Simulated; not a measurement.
# Ba2FeHO6, r2SCAN: a self-consistent calculation at fixed positions

Program: an electronic-structure code (development build), plane waves with its own PAW datasets. The cell is a known structure type with other elements put in, then strained and with its atoms displaced. It was generated, and needn't be a real material.

## Input

Lengths are in Å, energies in eV and positions fractional. Keys for the starting density, mixing and convergence are left out.

```yaml
crystal:
  lattice:
    - [-0.003748, 3.804778, 3.797169]
    - [4.07713, -0.022245, 3.815666]
    - [3.987987, 3.734132, 0.066898]
  atoms:
    - { symbol: Ba, position: [0.261337, 0.250318, 0.217717] }
    - { symbol: Ba, position: [0.751276, 0.759814, 0.734923] }
    - { symbol: Fe, position: [0.507474, 0.499101, 0.495187] }
    - { symbol: H, position: [0.987674, 0.999384, 0.022676] }
    - { symbol: O, position: [0.751809, 0.238662, 0.269704] }
    - { symbol: O, position: [0.249451, 0.783949, 0.244069] }
    - { symbol: O, position: [0.263494, 0.745552, 0.764428] }
    - { symbol: O, position: [0.78316, 0.228156, 0.760505] }
    - { symbol: O, position: [0.277292, 0.227751, 0.779015] }
    - { symbol: O, position: [0.762482, 0.761957, 0.227538] }
kpoints:
  mp_grid: { grid: [4, 4, 4], shift: [0.0, 0.5, 0.0] }
magnetization:
  spin_polarized: false
scf:
  occupations: { method: fermi_dirac, width: 0.0109 }
  lower_state_search: "off"
hamiltonian:
  pseudopotentials: { kind: paw }
  xc: r2scan
basis:
  ecutwfc: 500
```

## Result

- Free energy: -19837.2578 eV per cell, -1983.7258 eV per atom (its zero depends on the PAW datasets)
- Energy extrapolated to zero smearing: -19837.2557 eV per cell
- Valence electrons: 73
- k-points at the start of the run: 32
- Spin: not polarised

Electrons near each atom are the smooth valence density's integral over a sphere (radii in Å: Ba 1.40, Fe 1.40, H 0.66, O 0.95). The spheres may overlap, only waves up to 11 Å⁻¹ are summed, and the values aren't ionic charges.

| Atom | Electrons |
|---|---|
| Ba 1 | 7.51 |
| Ba 2 | 7.48 |
| Fe 3 | 16.36 |
| H 4 | 0.31 |
| O 5 | 5.57 |
| O 6 | 5.54 |
| O 7 | 5.53 |
| O 8 | 5.50 |
| O 9 | 5.55 |
| O 10 | 5.53 |

Long-wave Fourier components of the smooth valence density, as its integral over the cell times exp(-iG·r), in electrons:

| h k l | d, Å | Re | Im |
|---|---|---|---|
| 0 1 0 | 4.500 | -9.10 | -0.11 |
| 1 0 0 | 4.476 | -12.8 | 0.66 |
| 1 1 1 | 4.470 | -14.0 | 0.19 |
| 0 0 1 | 4.368 | -9.87 | -0.41 |
| 0 1 1 | 4.033 | 12.9 | -0.68 |
| 1 0 1 | 3.780 | 13.0 | -3.11 |
| 1 1 0 | 3.772 | 13.2 | -0.22 |
| 1 -1 0 | 2.791 | 8.73 | -0.53 |
| 1 2 1 | 2.786 | 8.27 | -0.23 |
| 1 1 2 | 2.725 | 8.02 | 3.48 |
| 1 0 -1 | 2.725 | 8.15 | -2.13 |
| 2 1 1 | 2.688 | 8.61 | 2.37 |
| 0 1 -1 | 2.652 | 8.23 | -0.10 |
| 0 2 1 | 2.430 | -7.57 | -0.64 |

This state isn't known to be the ground state.
